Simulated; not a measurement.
# TbBi2ClO4, PBE: a self-consistent calculation at fixed positions

Program: an electronic-structure code (development build), plane waves with its own PAW datasets. The cell matches entry 1526495 of the Crystallography Open Database, at 0.977 times its volume per atom.

## Input

Lengths are in Å, energies in eV and positions fractional. Keys for the starting density, mixing and convergence are left out.

```yaml
crystal:
  lattice:
    - [3.832753, 0.0, 0.0]
    - [0.0, 3.832753, 0.0]
    - [0.0, 0.0, 8.843517]
  atoms:
    - { symbol: Tb, position: [0.0, 0.0, 0.0] }
    - { symbol: Bi, position: [0.5, 0.5, 0.7182] }
    - { symbol: Bi, position: [0.5, 0.5, 0.2818] }
    - { symbol: Cl, position: [0.0, 0.0, 0.5] }
    - { symbol: O, position: [0.5, 0.0, 0.842] }
    - { symbol: O, position: [0.0, 0.5, 0.842] }
    - { symbol: O, position: [0.5, 0.0, 0.158] }
    - { symbol: O, position: [0.0, 0.5, 0.158] }
kpoints:
  mp_grid: { grid: [5, 5, 2], shift: [0.0, 0.0, 0.5] }
magnetization:
  spin_polarized: false
scf:
  occupations: { method: fermi_dirac }
  lower_state_search: "off"
hamiltonian:
  pseudopotentials: { kind: paw }
  xc: pbe
basis:
  ecutwfc: 420
```

## Result

- Free energy: -38086.1507 eV per cell, -4760.7688 eV per atom (its zero depends on the PAW datasets)
- Energy extrapolated to zero smearing: -38085.8074 eV per cell
- Valence electrons: 80
- k-points at the start of the run: 6
- Spin: not polarised

Electrons near each atom are the smooth valence density's integral over a sphere (radii in Å: Tb 1.40, Bi 1.40, Cl 1.28, O 0.95). The spheres may overlap, only waves up to 11 Å⁻¹ are summed, and the values aren't ionic charges.

| Atom | Electrons |
|---|---|
| Tb 1 | 16.94 |
| Bi 2 | 12.79 |
| Bi 3 | 12.79 |
| Cl 4 | 6.20 |
| O 5 | 5.71 |
| O 6 | 5.71 |
| O 7 | 5.71 |
| O 8 | 5.71 |

Long-wave Fourier components of the smooth valence density, as its integral over the cell times exp(-iG·r), in electrons:

| h k l | d, Å | Re | Im |
|---|---|---|---|
| 0 0 1 | 8.844 | 18.5 | 0.00 |
| 0 0 2 | 4.422 | -8.43 | 0.00 |
| 0 1 0 | 3.833 | -1.02 | 0.00 |
| 1 0 0 | 3.833 | -1.02 | 0.00 |
| 0 1 1 | 3.517 | 12.4 | 0.00 |
| 0 1 -1 | 3.517 | 12.4 | 0.00 |
| 1 0 1 | 3.517 | 12.4 | 0.00 |
| 1 0 -1 | 3.517 | 12.4 | 0.00 |
| 0 0 3 | 2.948 | -0.89 | 0.00 |
| 0 1 2 | 2.896 | 28.6 | 0.00 |
| 0 1 -2 | 2.896 | 28.6 | 0.00 |
| 1 0 2 | 2.896 | 28.6 | 0.00 |
| 1 0 -2 | 2.896 | 28.6 | 0.00 |
| 1 1 0 | 2.710 | 10.8 | 0.00 |

This state isn't known to be the ground state.
